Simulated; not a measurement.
# O4H2Cr2, PBE +U with spin-orbit coupling: a self-consistent calculation at fixed positions

Program: an electronic-structure code (development build), plane waves with its own PAW datasets. The cell is strained, with displaced atoms. It was generated, and needn't be a real material.

## Input

Lengths are in Å, energies in eV and positions fractional. Keys for the starting density, mixing and convergence are left out.

```yaml
crystal:
  lattice:
    - [4.813738, -0.053843, -0.018075]
    - [-0.047866, 4.255948, 0.020729]
    - [-0.010991, 0.014178, 2.970196]
  atoms:
    - { symbol: O, position: [0.613058, 0.98899, 0.996502] }
    - { symbol: O, position: [0.112611, 0.011722, 0.498578] }
    - { symbol: H, position: [0.494425, 0.177428, 0.003508] }
    - { symbol: H, position: [0.99393, 0.816762, 0.495344] }
    - { symbol: Cr, position: [0.001463, 0.255494, 0.992287], spin: 3, spin_axis: [0.44521, -0.00074, 0.89543] }
    - { symbol: Cr, position: [0.499931, 0.754236, 0.504795], spin: 3, spin_axis: [0.44915, -0.00924, -0.89341] }
    - { symbol: O, position: [0.308616, 0.489131, 0.006407] }
    - { symbol: O, position: [0.806701, 0.51459, 0.494612] }
kpoints:
  mp_grid: { grid: [4, 4, 6], shift: [0.5, 0.0, 0.0] }
magnetization:
  noncollinear: true
  spin_orbit: true
scf:
  occupations: { method: methfessel_paxton, width: 0.0551 }
hamiltonian:
  pseudopotentials: { kind: paw_fr }
  xc: pbe
  hubbard:
    projectors: all-electron-ortho-atomic
    sites: [{ species: Cr, l: d, u: 6.46, j: 0.69 }]
basis:
  ecutwfc: 420
```

## Result

- Free energy: -9052.9624 eV per cell, -1131.6203 eV per atom (its zero depends on the PAW datasets)
- Energy extrapolated to zero smearing: -9052.9624 eV per cell
- Valence electrons: 54
- k-points at the start of the run: 96
- Spin: spinor wavefunctions
- Total spin moment of the cell: about (1.3, -0.1, 0.1) μB

Electrons near each atom are the smooth valence density's integral over a sphere (radii in Å: O 0.95, H 0.66, Cr 1.40). The spheres may overlap, only waves up to 11 Å⁻¹ are summed, and the values aren't ionic charges. The spin moments are the program's own, under a smooth weight round each atom that overlaps its neighbours', so an atom can show some of a neighbour's spin and they needn't add up to the total.

| Atom | Electrons | Spin moment (x, y, z), μB |
|---|---|---|
| O 1 | 6.03 | 0.13, 0.31, -0.02 |
| O 2 | 6.01 | 0.07, -0.29, 0.03 |
| H 3 | 1.02 | 0.03, 0.03, 0.00 |
| H 4 | 1.03 | 0.03, -0.02, 0.00 |
| Cr 5 | 14.41 | 0.39, -2.51, 0.24 |
| Cr 6 | 14.41 | 0.78, 2.42, -0.17 |
| O 7 | 5.84 | 0.10, -0.11, 0.01 |
| O 8 | 5.81 | 0.10, 0.06, 0.00 |

Eigenvalues of the Hubbard occupation matrices (spin and orbital together):

- Cr 5 3d: 0.06 0.08 0.09 0.24 0.26 0.27 0.30 0.99 0.99 0.99
- Cr 6 3d: 0.06 0.08 0.08 0.25 0.25 0.28 0.30 0.99 0.99 0.99

Long-wave Fourier components of the smooth valence density, as the integral over the cell of the density times exp(-iG·r), in electrons:

| h k l | d, Å | Re | Im |
|---|---|---|---|
| 1 0 0 | 4.813 | -0.04 | -0.07 |
| 0 1 0 | 4.255 | 0.34 | 0.11 |
| 1 -1 0 | 3.224 | 0.71 | 18.5 |
| 1 1 0 | 3.153 | -1.76 | -18.3 |
| 0 0 1 | 2.970 | 0.00 | 0.42 |
| 1 0 -1 | 2.536 | 6.78 | -2.48 |
| 1 0 1 | 2.519 | 6.55 | -2.33 |
| 0 1 1 | 2.446 | -0.34 | -16.5 |
| 0 1 -1 | 2.425 | -0.62 | -17.0 |
| 2 0 0 | 2.406 | 12.0 | -2.57 |
| 1 -1 -1 | 2.198 | -2.59 | 11.0 |
| 1 -1 1 | 2.171 | -3.83 | 10.6 |
| 1 1 1 | 2.164 | -2.60 | 10.6 |
| 1 1 -1 | 2.159 | -3.68 | 10.8 |

This state isn't known to be the ground state.
